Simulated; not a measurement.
# Ti2B2O6, r2SCAN: a self-consistent calculation at fixed positions

Program: an electronic-structure code (development build), plane waves with its own PAW datasets. The cell is a known structure type with other elements put in, at an estimated volume. It was generated, and needn't be a real material.

## Input

Lengths are in Å, energies in eV and positions fractional. Keys for the starting density, mixing and convergence are left out.

```yaml
crystal:
  lattice:
    - [2.235725, 3.872385, 0.0]
    - [-2.235725, 3.872385, 0.0]
    - [0.0, -2.58159, 4.62772]
  atoms:
    - { symbol: Ti, position: [0.0, 0.0, 0.0] }
    - { symbol: Ti, position: [0.5, 0.5, 0.5] }
    - { symbol: B, position: [0.25, 0.25, 0.75] }
    - { symbol: B, position: [0.75, 0.75, 0.25] }
    - { symbol: O, position: [0.55201, 0.25, 0.75] }
    - { symbol: O, position: [0.94799, 0.55201, 0.75] }
    - { symbol: O, position: [0.25, 0.94799, 0.75] }
    - { symbol: O, position: [0.44799, 0.75, 0.25] }
    - { symbol: O, position: [0.05201, 0.44799, 0.25] }
    - { symbol: O, position: [0.75, 0.05201, 0.25] }
kpoints:
  mp_grid: { grid: [5, 5, 4], shift: [0.5, 0.5, 0.5] }
magnetization:
  spin_polarized: true
  magnetic_field: -49.35
scf:
  occupations: { method: gaussian, width: 0.065 }
hamiltonian:
  pseudopotentials: { kind: paw }
  xc: r2scan
basis:
  ecutwfc: 500
```

## Result

- Free energy: -8744.7635 eV per cell, -874.4764 eV per atom (its zero depends on the PAW datasets)
- Energy extrapolated to zero smearing: -8744.7631 eV per cell
- Valence electrons: 66
- k-points at the start of the run: 50 (the crystal's symmetry wasn't imposed)
- Spin: collinear
- Total spin moment of the cell: about -2.0 μB

Electrons near each atom are the smooth valence density's integral over a sphere (radii in Å: Ti 1.40, B 1.15, O 0.95). The spheres may overlap, only waves up to 11 Å⁻¹ are summed, and the values aren't ionic charges. The spin moments are the program's own, from other spheres that don't overlap.

| Atom | Electrons | Spin moment, μB |
|---|---|---|
| Ti 1 | 12.18 | -0.69 |
| Ti 2 | 12.18 | -0.69 |
| B 3 | 5.70 | -0.01 |
| B 4 | 5.70 | -0.01 |
| O 5 | 6.07 | 0.01 |
| O 6 | 6.07 | 0.00 |
| O 7 | 6.07 | 0.00 |
| O 8 | 6.07 | 0.01 |
| O 9 | 6.07 | 0.00 |
| O 10 | 6.07 | 0.00 |

Long-wave Fourier components of the smooth valence density, as its integral over the cell times exp(-iG·r), in electrons:

| h k l | d, Å | Re | Im |
|---|---|---|---|
| 1 0 -1 | 3.382 | 9.53 | 0.00 |
| 0 1 -1 | 3.382 | 9.68 | 0.00 |
| 1 1 0 | 3.382 | 9.53 | 0.00 |
| 0 1 1 | 2.585 | 17.5 | 0.00 |
| 1 0 1 | 2.585 | 17.7 | 0.00 |
| 1 1 -2 | 2.585 | 17.7 | 0.00 |
| 0 0 2 | 2.314 | -12.1 | 0.00 |
| 1 0 -2 | 2.256 | 0.04 | 0.00 |
| 1 1 1 | 2.256 | -0.04 | 0.00 |
| 1 -1 0 | 2.236 | 2.10 | 0.00 |
| 2 1 -1 | 2.236 | 1.99 | 0.00 |
| 1 2 -1 | 2.236 | 2.10 | 0.00 |
| 1 -1 1 | 2.013 | 15.7 | 0.00 |
| 1 -1 -1 | 2.013 | -15.7 | 0.00 |

This state isn't known to be the ground state.
